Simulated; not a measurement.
# GeSc, a composed functional with spin-orbit coupling: a self-consistent calculation at fixed positions

Program: an electronic-structure code (development build), plane waves with its own PAW datasets. The cell is a known structure type with other elements put in, at an estimated volume. It was generated, and needn't be a real material.

## Input

Lengths are in Å, energies in eV and positions fractional. Keys for the starting density, mixing and convergence are left out.

```yaml
crystal:
  lattice:
    - [0.0, 2.66564, 2.66564]
    - [2.66564, 0.0, 2.66564]
    - [2.66564, 2.66564, 0.0]
  atoms:
    - { symbol: Ge, position: [0.5, 0.5, 0.5] }
    - { symbol: Sc, position: [0.0, 0.0, 0.0] }
kpoints:
  mp_grid: { grid: [4, 4, 4], shift: [0, 0, 0] }
magnetization:
  noncollinear: true
  spin_orbit: true
scf:
  occupations: { method: fermi_dirac }
hamiltonian:
  pseudopotentials: { kind: paw_fr }
  xc:
    exchange: pbe
    correlation: pbe
    exx: [{ coeff: 0.26, omega: 1.132 }, { coeff: 0.11 }]
basis:
  ecutwfc: 420
```

## Result

The hybrid ran on the mesh above. Its free energy and density were then corrected to a 6×6×6 mesh, by adding the change that a PBE run showed between the two meshes.

- Free energy: -6431.9267 eV per cell, -3215.9634 eV per atom (its zero depends on the PAW datasets)
- Valence electrons: 25
- k-points at the start of the run: 8
- Spin: spinor wavefunctions, with every site's spin moment under 0.01 μB

Electrons near each atom are the smooth valence density's integral over a sphere (radii in Å: Ge 1.40, Sc 1.40). The spheres may overlap, only waves up to 11 Å⁻¹ are summed, and the values aren't ionic charges.

| Atom | Electrons |
|---|---|
| Ge 1 | 13.22 |
| Sc 2 | 9.72 |

Long-wave Fourier components of the smooth valence density, as the integral over the cell of the density times exp(-iG·r), in electrons:

| h k l | d, Å | Re | Im |
|---|---|---|---|
| 0 1 0 | 3.078 | -3.42 | 0.00 |
| 1 0 0 | 3.078 | -3.42 | 0.00 |
| 1 1 1 | 3.078 | -3.42 | 0.00 |
| 0 0 1 | 3.078 | -3.42 | 0.00 |
| 0 1 1 | 2.666 | 14.6 | 0.00 |
| 1 0 1 | 2.666 | 14.6 | 0.00 |
| 1 1 0 | 2.666 | 14.6 | 0.00 |
| 1 -1 0 | 1.885 | 10.7 | 0.00 |
| 1 2 1 | 1.885 | 10.7 | 0.00 |
| 2 1 1 | 1.885 | 10.7 | 0.00 |
| 0 1 -1 | 1.885 | 10.7 | 0.00 |
| 1 0 -1 | 1.885 | 10.7 | 0.00 |
| 1 1 2 | 1.885 | 10.7 | 0.00 |
| 0 2 1 | 1.607 | -3.17 | 0.00 |

This state isn't known to be the ground state.
